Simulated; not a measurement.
# V4O8Rb2, a composed functional: a self-consistent calculation at fixed positions

Program: an electronic-structure code (development build), plane waves with its own PAW datasets. The cell is a known structure type with other elements put in, at an estimated volume. It was generated, and needn't be a real material.

## Input

Lengths are in Å, energies in eV and positions fractional. Keys for the starting density, mixing and convergence are left out.

```yaml
crystal:
  lattice:
    - [0.0, 4.67036461, 4.67036461]
    - [4.67036461, 0.0, 4.67036461]
    - [4.67036461, 4.67036461, 0.0]
  atoms:
    - { symbol: V, position: [0.5, 0.5, 0.5] }
    - { symbol: V, position: [0.0, 0.5, 0.5] }
    - { symbol: V, position: [0.5, 0.5, 0.0] }
    - { symbol: V, position: [0.5, 0.0, 0.5] }
    - { symbol: O, position: [0.26147, 0.26147, 0.26147] }
    - { symbol: O, position: [0.28441, 0.73853, 0.73853] }
    - { symbol: O, position: [0.26147, 0.26147, 0.71559] }
    - { symbol: O, position: [0.73853, 0.28441, 0.73853] }
    - { symbol: O, position: [0.71559, 0.26147, 0.26147] }
    - { symbol: O, position: [0.73853, 0.73853, 0.73853] }
    - { symbol: O, position: [0.26147, 0.71559, 0.26147] }
    - { symbol: O, position: [0.73853, 0.73853, 0.28441] }
    - { symbol: Rb, position: [0.125, 0.125, 0.125] }
    - { symbol: Rb, position: [0.875, 0.875, 0.875] }
kpoints:
  mp_grid: { grid: [4, 4, 4], shift: [0.0, 0.0, 0.0] }
magnetization:
  spin_polarized: false
scf:
  occupations: { method: fermi_dirac }
  lower_state_search: "off"
hamiltonian:
  pseudopotentials: { kind: paw }
  xc: { exchange: { rpbe: 0.19, pbe: 0.81 }, correlation: lda }
basis:
  ecutwfc: 420
```

## Result

- Free energy: -22975.3468 eV per cell, -1641.0962 eV per atom (its zero depends on the PAW datasets)
- Energy extrapolated to zero smearing: -22974.9816 eV per cell
- Valence electrons: 118
- k-points at the start of the run: 8
- Spin: not polarised

Electrons near each atom are the smooth valence density's integral over a sphere (radii in Å: V 1.40, O 0.95, Rb 1.40). The spheres may overlap, only waves up to 11 Å⁻¹ are summed, and the values aren't ionic charges.

| Atom | Electrons |
|---|---|
| V 1 | 11.76 |
| V 2 | 11.76 |
| V 3 | 11.76 |
| V 4 | 11.76 |
| O 5 | 5.60 |
| O 6 | 5.60 |
| O 7 | 5.60 |
| O 8 | 5.60 |
| O 9 | 5.60 |
| O 10 | 5.60 |
| O 11 | 5.60 |
| O 12 | 5.60 |
| Rb 13 | 7.91 |
| Rb 14 | 7.91 |

Long-wave Fourier components of the smooth valence density, as its integral over the cell times exp(-iG·r), in electrons:

| h k l | d, Å | Re | Im |
|---|---|---|---|
| 0 0 1 | 5.393 | -16.7 | 0.00 |
| 0 1 0 | 5.393 | -16.7 | 0.00 |
| 1 0 0 | 5.393 | -16.7 | 0.00 |
| 1 1 1 | 5.393 | 16.7 | 0.00 |
| 1 2 1 | 3.302 | -10.4 | 0.00 |
| 2 1 1 | 3.302 | -10.4 | 0.00 |
| 0 1 -1 | 3.302 | 10.4 | 0.00 |
| 1 0 -1 | 3.302 | 10.4 | 0.00 |
| 1 1 2 | 3.302 | -10.4 | 0.00 |
| 1 -1 0 | 3.302 | 10.4 | 0.00 |
| 0 1 2 | 2.816 | -19.9 | 0.00 |
| 0 2 1 | 2.816 | -19.9 | 0.00 |
| 1 0 2 | 2.816 | -19.9 | 0.00 |
| 1 1 -1 | 2.816 | 19.9 | 0.00 |

This state isn't known to be the ground state.
